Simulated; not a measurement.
# Si4Nb4Ir4, PBE: a self-consistent calculation at fixed positions

Program: an electronic-structure code (development build), plane waves with its own PAW datasets. The cell matches entry 7222610 of the Crystallography Open Database, at 1.016 times its volume per atom.

## Input

Lengths are in Å, energies in eV and positions fractional. Keys for the starting density, mixing and convergence are left out.

```yaml
crystal:
  lattice:
    - [6.445573, 0.0, 0.0]
    - [0.0, 3.814253, 0.0]
    - [0.0, 0.0, 7.314304]
  atoms:
    - { symbol: Si, position: [0.7296, 0.25, 0.3745] }
    - { symbol: Si, position: [0.7704, 0.75, 0.8745] }
    - { symbol: Si, position: [0.2296, 0.25, 0.1255] }
    - { symbol: Si, position: [0.2704, 0.75, 0.6255] }
    - { symbol: Nb, position: [0.976, 0.25, 0.6723] }
    - { symbol: Nb, position: [0.524, 0.75, 0.1723] }
    - { symbol: Nb, position: [0.476, 0.25, 0.8277] }
    - { symbol: Nb, position: [0.024, 0.75, 0.3277] }
    - { symbol: Ir, position: [0.35432, 0.25, 0.43691] }
    - { symbol: Ir, position: [0.14568, 0.75, 0.93691] }
    - { symbol: Ir, position: [0.85432, 0.25, 0.06309] }
    - { symbol: Ir, position: [0.64568, 0.75, 0.56309] }
kpoints:
  mp_grid: { grid: [3, 5, 3], shift: [0.5, 0.0, 0.5] }
magnetization:
  spin_polarized: false
scf:
  occupations: { method: fermi_dirac }
  lower_state_search: "off"
hamiltonian:
  pseudopotentials: { kind: paw }
  xc: pbe
basis:
  ecutwfc: 420
```

## Result

- Free energy: -68504.0473 eV per cell, -5708.6706 eV per atom (its zero depends on the PAW datasets)
- Energy extrapolated to zero smearing: -68503.9814 eV per cell
- Valence electrons: 136
- k-points at the start of the run: 12
- Spin: not polarised

Electrons near each atom are the smooth valence density's integral over a sphere (radii in Å: Si 1.40, Nb 1.40, Ir 1.40). The spheres may overlap, only waves up to 11 Å⁻¹ are summed, and the values aren't ionic charges.

| Atom | Electrons |
|---|---|
| Si 1 | 4.18 |
| Si 2 | 4.18 |
| Si 3 | 4.18 |
| Si 4 | 4.18 |
| Nb 5 | 11.32 |
| Nb 6 | 11.32 |
| Nb 7 | 11.32 |
| Nb 8 | 11.32 |
| Ir 9 | 16.33 |
| Ir 10 | 16.33 |
| Ir 11 | 16.33 |
| Ir 12 | 16.33 |

Long-wave Fourier components of the smooth valence density, as its integral over the cell times exp(-iG·r), in electrons:

| h k l | d, Å | Re | Im |
|---|---|---|---|
| 1 0 1 | 4.836 | 13.3 | 0.00 |
| 1 0 -1 | 4.836 | 13.3 | 0.00 |
| 0 0 2 | 3.657 | 14.7 | 0.00 |
| 0 1 1 | 3.382 | 5.68 | 0.00 |
| 0 1 -1 | 3.382 | -5.68 | 0.00 |
| 2 0 0 | 3.223 | 11.7 | 0.00 |
| 1 0 2 | 3.181 | 22.3 | 0.00 |
| 1 0 -2 | 3.181 | -22.3 | 0.00 |
| 1 1 1 | 2.995 | 24.1 | 0.00 |
| 1 1 -1 | 2.995 | 24.1 | 0.00 |
| 1 -1 1 | 2.995 | -24.1 | 0.00 |
| 1 -1 -1 | 2.995 | -24.1 | 0.00 |
| 2 0 1 | 2.949 | 6.93 | 0.00 |
| 2 0 -1 | 2.949 | -6.93 | 0.00 |

This state isn't known to be the ground state.
